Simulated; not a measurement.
# La4Pd4Sn4, a composed functional: a self-consistent calculation at fixed positions

Program: an electronic-structure code (development build), plane waves with its own PAW datasets. The cell is a known structure type with other elements put in, at an estimated volume. It was generated, and needn't be a real material.

## Input

Lengths are in Å, energies in eV and positions fractional. Keys for the starting density, mixing and convergence are left out.

```yaml
crystal:
  lattice:
    - [7.519006, 0.0, 0.0]
    - [0.0, 7.947261, 0.0]
    - [0.0, 0.0, 4.694141]
  atoms:
    - { symbol: La, position: [0.48789, 0.20123, 0.75] }
    - { symbol: La, position: [0.51211, 0.79877, 0.25] }
    - { symbol: La, position: [0.01211, 0.70123, 0.25] }
    - { symbol: La, position: [0.98789, 0.29877, 0.75] }
    - { symbol: Pd, position: [0.70069, 0.58502, 0.7559] }
    - { symbol: Pd, position: [0.29931, 0.41498, 0.2559] }
    - { symbol: Pd, position: [0.79931, 0.08502, 0.2559] }
    - { symbol: Pd, position: [0.20069, 0.91498, 0.7559] }
    - { symbol: Sn, position: [0.81342, 0.9132, 0.7533] }
    - { symbol: Sn, position: [0.18658, 0.0868, 0.2533] }
    - { symbol: Sn, position: [0.68658, 0.4132, 0.2533] }
    - { symbol: Sn, position: [0.31342, 0.5868, 0.7533] }
kpoints:
  mp_grid: { grid: [3, 3, 4], shift: [0.5, 0.5, 0.5] }
magnetization:
  spin_polarized: false
scf:
  occupations: { method: fermi_dirac }
  lower_state_search: "off"
hamiltonian:
  pseudopotentials: { kind: paw }
  xc: { exchange: r2scan, correlation: pbe }
basis:
  ecutwfc: 500
```

## Result

- Free energy: -77161.6195 eV per cell, -6430.1350 eV per atom (its zero depends on the PAW datasets)
- Energy extrapolated to zero smearing: -77161.4784 eV per cell
- Valence electrons: 172
- k-points at the start of the run: 8
- Spin: not polarised

Electrons near each atom are the smooth valence density's integral over a sphere (radii in Å: La 1.40, Pd 1.40, Sn 1.40). The spheres may overlap, only waves up to 11 Å⁻¹ are summed, and the values aren't ionic charges.

| Atom | Electrons |
|---|---|
| La 1 | 8.21 |
| La 2 | 8.21 |
| La 3 | 8.21 |
| La 4 | 8.21 |
| Pd 5 | 17.40 |
| Pd 6 | 17.40 |
| Pd 7 | 17.40 |
| Pd 8 | 17.40 |
| Sn 9 | 12.45 |
| Sn 10 | 12.45 |
| Sn 11 | 12.45 |
| Sn 12 | 12.45 |

Long-wave Fourier components of the smooth valence density, as its integral over the cell times exp(-iG·r), in electrons:

| h k l | d, Å | Re | Im |
|---|---|---|---|
| 1 1 0 | 5.462 | 22.6 | 0.00 |
| 1 -1 0 | 5.462 | 22.6 | 0.00 |
| 0 1 1 | 4.042 | -27.0 | 1.51 |
| 0 1 -1 | 4.042 | 27.0 | 1.51 |
| 0 2 0 | 3.974 | 26.2 | 0.00 |
| 2 0 0 | 3.760 | -49.8 | 0.00 |
| 1 1 1 | 3.560 | 14.1 | -0.99 |
| 1 1 -1 | 3.560 | -14.1 | -0.99 |
| 1 -1 1 | 3.560 | 14.1 | -0.99 |
| 1 -1 -1 | 3.560 | -14.1 | -0.99 |
| 1 2 0 | 3.513 | 12.4 | 0.00 |
| 1 -2 0 | 3.513 | -12.4 | 0.00 |
| 2 1 0 | 3.398 | 4.42 | 0.00 |
| 2 -1 0 | 3.398 | -4.42 | 0.00 |

This state isn't known to be the ground state.
